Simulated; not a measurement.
# SnF6K, a composed functional: a self-consistent calculation at fixed positions

Program: an electronic-structure code (development build), plane waves with its own PAW datasets. The cell is a known structure type with other elements put in, at an estimated volume. It was generated, and needn't be a real material.

## Input

Lengths are in Å, energies in eV and positions fractional. Keys for the starting density, mixing and convergence are left out.

```yaml
crystal:
  lattice:
    - [5.108989, 0.0, 0.0]
    - [-0.638557, 5.068924, 0.0]
    - [-0.638557, -0.724041, 5.016953]
  atoms:
    - { symbol: Sn, position: [0.0, 0.0, 0.0] }
    - { symbol: F, position: [0.717, 0.789, 0.103] }
    - { symbol: F, position: [0.103, 0.717, 0.789] }
    - { symbol: F, position: [0.789, 0.103, 0.717] }
    - { symbol: F, position: [0.283, 0.211, 0.897] }
    - { symbol: F, position: [0.897, 0.283, 0.211] }
    - { symbol: F, position: [0.211, 0.897, 0.283] }
    - { symbol: K, position: [0.5, 0.5, 0.5] }
kpoints:
  mp_grid: { grid: [4, 4, 4], shift: [0.0, 0.0, 0.0] }
magnetization:
  spin_polarized: false
scf:
  occupations: { method: methfessel_paxton, width: 0.1803 }
  lower_state_search: "off"
hamiltonian:
  pseudopotentials: { kind: paw }
  xc: { exchange: b88, correlation: pbe }
total_charge: 1
basis:
  ecutwfc: 420
```

## Result

- Free energy: -12444.3870 eV per cell, -1555.5484 eV per atom (its zero depends on the PAW datasets)
- Energy extrapolated to zero smearing: -12444.3730 eV per cell
- Valence electrons: 64
- k-points at the start of the run: 14
- Spin: not polarised

Electrons near each atom are the smooth valence density's integral over a sphere (radii in Å: Sn 1.40, F 0.96, K 1.40). The spheres may overlap, only waves up to 11 Å⁻¹ are summed, and the values aren't ionic charges.

| Atom | Electrons |
|---|---|
| Sn 1 | 13.98 |
| F 2 | 6.63 |
| F 3 | 6.63 |
| F 4 | 6.63 |
| F 5 | 6.63 |
| F 6 | 6.63 |
| F 7 | 6.63 |
| K 8 | 7.76 |

Long-wave Fourier components of the smooth valence density, as its integral over the cell times exp(-iG·r), in electrons:

| h k l | d, Å | Re | Im |
|---|---|---|---|
| 0 0 1 | 5.017 | 14.5 | 0.00 |
| 1 0 0 | 5.017 | 14.5 | 0.00 |
| 0 1 0 | 5.017 | 14.5 | 0.00 |
| 1 0 -1 | 3.832 | 12.5 | 0.00 |
| 0 1 -1 | 3.832 | 12.5 | 0.00 |
| 1 -1 0 | 3.832 | 12.5 | 0.00 |
| 0 1 1 | 3.318 | 16.5 | 0.00 |
| 1 0 1 | 3.318 | 16.5 | 0.00 |
| 1 1 0 | 3.318 | 16.5 | 0.00 |
| 1 1 -1 | 3.045 | 9.73 | 0.00 |
| 1 -1 1 | 3.045 | 9.73 | 0.00 |
| 1 -1 -1 | 3.045 | 9.73 | 0.00 |
| 1 1 1 | 2.554 | -20.0 | 0.00 |
| 0 0 2 | 2.509 | -3.64 | 0.00 |

This state isn't known to be the ground state.
